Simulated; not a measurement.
# Si8Sr4, PBE: a self-consistent calculation at fixed positions

Program: an electronic-structure code (development build), plane waves with its own PAW datasets. The cell matches entry 1542132 of the Crystallography Open Database, at 1.022 times its volume per atom.

## Input

Lengths are in Å, energies in eV and positions fractional. Keys for the starting density, mixing and convergence are left out.

```yaml
crystal:
  lattice:
    - [6.582515, 0.0, 0.0]
    - [0.0, 6.582515, 0.0]
    - [0.0, 0.0, 6.582515]
  atoms:
    - { symbol: Si, position: [0.088, 0.088, 0.088] }
    - { symbol: Si, position: [0.162, 0.838, 0.338] }
    - { symbol: Si, position: [0.412, 0.912, 0.588] }
    - { symbol: Si, position: [0.338, 0.162, 0.838] }
    - { symbol: Si, position: [0.588, 0.412, 0.912] }
    - { symbol: Si, position: [0.662, 0.662, 0.662] }
    - { symbol: Si, position: [0.912, 0.588, 0.412] }
    - { symbol: Si, position: [0.838, 0.338, 0.162] }
    - { symbol: Sr, position: [0.375, 0.375, 0.375] }
    - { symbol: Sr, position: [0.875, 0.125, 0.625] }
    - { symbol: Sr, position: [0.125, 0.625, 0.875] }
    - { symbol: Sr, position: [0.625, 0.875, 0.125] }
kpoints:
  mp_grid: { grid: [3, 3, 3], shift: [0.0, 0.0, 0.0] }
magnetization:
  spin_polarized: false
scf:
  occupations: { method: cold, width: 0.1488 }
  lower_state_search: "off"
hamiltonian:
  pseudopotentials: { kind: paw }
  xc: pbe
basis:
  ecutwfc: 420
```

## Result

- Free energy: -19267.5731 eV per cell, -1605.6311 eV per atom (its zero depends on the PAW datasets)
- Energy extrapolated to zero smearing: -19267.5656 eV per cell
- Valence electrons: 72
- k-points at the start of the run: 4
- Spin: not polarised

Electrons near each atom are the smooth valence density's integral over a sphere (radii in Å: Si 1.40, Sr 1.40). The spheres may overlap, only waves up to 11 Å⁻¹ are summed, and the values aren't ionic charges.

| Atom | Electrons |
|---|---|
| Si 1 | 3.45 |
| Si 2 | 3.45 |
| Si 3 | 3.45 |
| Si 4 | 3.45 |
| Si 5 | 3.45 |
| Si 6 | 3.45 |
| Si 7 | 3.45 |
| Si 8 | 3.45 |
| Sr 9 | 8.04 |
| Sr 10 | 8.04 |
| Sr 11 | 8.04 |
| Sr 12 | 8.04 |

Long-wave Fourier components of the smooth valence density, as its integral over the cell times exp(-iG·r), in electrons:

| h k l | d, Å | Re | Im |
|---|---|---|---|
| 0 1 1 | 4.654 | 0.00 | 5.11 |
| 0 1 -1 | 4.654 | 0.00 | 5.11 |
| 1 0 1 | 4.654 | 0.00 | 5.11 |
| 1 0 -1 | 4.654 | 0.00 | -5.11 |
| 1 1 0 | 4.654 | 0.00 | 5.11 |
| 1 -1 0 | 4.654 | 0.00 | 5.11 |
| 1 1 1 | 3.800 | -4.68 | 4.68 |
| 1 1 -1 | 3.800 | -4.68 | -4.68 |
| 1 -1 1 | 3.800 | -4.68 | -4.68 |
| 1 -1 -1 | 3.800 | -4.68 | 4.68 |
| 0 1 2 | 2.944 | 0.00 | -13.9 |
| 0 1 -2 | 2.944 | 0.00 | 13.9 |
| 0 2 1 | 2.944 | 13.9 | 0.00 |
| 0 2 -1 | 2.944 | -13.9 | 0.00 |

This state isn't known to be the ground state.
